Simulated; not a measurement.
# RhHo, PBE: a self-consistent calculation at fixed positions

Program: an electronic-structure code (development build), plane waves with its own PAW datasets. The cell is a known structure type with other elements put in, at an estimated volume. It was generated, and needn't be a real material.

## Input

Lengths are in Å, energies in eV and positions fractional. Keys for the starting density, mixing and convergence are left out.

```yaml
crystal:
  lattice:
    - [3.37015181, 0.0, 0.0]
    - [0.0, 3.37015181, 0.0]
    - [0.0, 0.0, 3.37015181]
  atoms:
    - { symbol: Rh, position: [0.0, 0.0, 0.0], spin: 1, spin_axis: [1.0, 0.0, 0.0] }
    - { symbol: Ho, position: [0.5, 0.5, 0.5], spin: 4, spin_axis: [1.0, 0.0, 0.0] }
kpoints:
  mp_grid: { grid: [5, 5, 5], shift: [0.5, 0.5, 0.5] }
magnetization:
  noncollinear: true
  spin_orbit: false
  spin_spiral: { q: [0.142857, 0.0, 0.0] }
scf:
  occupations: { method: gaussian, width: 0.0517 }
hamiltonian:
  pseudopotentials: { kind: paw }
  xc: pbe
basis:
  ecutwfc: 420
```

## Result

- Free energy: -17723.5020 eV per cell, -8861.7510 eV per atom (its zero depends on the PAW datasets)
- Energy extrapolated to zero smearing: -17723.4977 eV per cell
- Valence electrons: 38
- k-points at the start of the run: 18
- Spin: spinor wavefunctions

Electrons near each atom are the smooth valence density's integral over a sphere (radii in Å: Rh 1.40, Ho 1.40). The spheres may overlap, only waves up to 11 Å⁻¹ are summed, and the values aren't ionic charges. The spin moments are the program's own, under a smooth weight round each atom that overlaps its neighbours', so an atom can show some of a neighbour's spin and they needn't add up to the total. Each is in the spiral's frame at its atom.

| Atom | Electrons | Spin moment (x, y, z), μB |
|---|---|---|
| Rh 1 | 16.27 | 0.02, 0.00, 0.00 |
| Ho 2 | 19.04 | 3.59, 0.00, 0.00 |

Long-wave Fourier components of the smooth valence density, as its integral over the cell times exp(-iG·r), in electrons:

| h k l | d, Å | Re | Im |
|---|---|---|---|
| 0 0 1 | 3.370 | -2.78 | 0.00 |
| 0 1 0 | 3.370 | -2.78 | 0.00 |
| 1 0 0 | 3.370 | -2.80 | 0.00 |
| 0 1 1 | 2.383 | 19.7 | 0.00 |
| 0 1 -1 | 2.383 | 19.7 | 0.00 |
| 1 0 1 | 2.383 | 19.7 | 0.00 |
| 1 0 -1 | 2.383 | 19.7 | 0.00 |
| 1 1 0 | 2.383 | 19.7 | 0.00 |
| 1 -1 0 | 2.383 | 19.7 | 0.00 |
| 1 1 1 | 1.946 | -2.69 | 0.00 |
| 1 1 -1 | 1.946 | -2.69 | 0.00 |
| 1 -1 1 | 1.946 | -2.69 | 0.00 |
| 1 -1 -1 | 1.946 | -2.69 | 0.00 |
| 0 0 2 | 1.685 | 12.2 | 0.00 |

A later search on this cell and these settings reached a state 9.6 meV per atom lower, so the state above isn't the ground state. An open f shell has many self-consistent states, and a run often ends in a higher one.
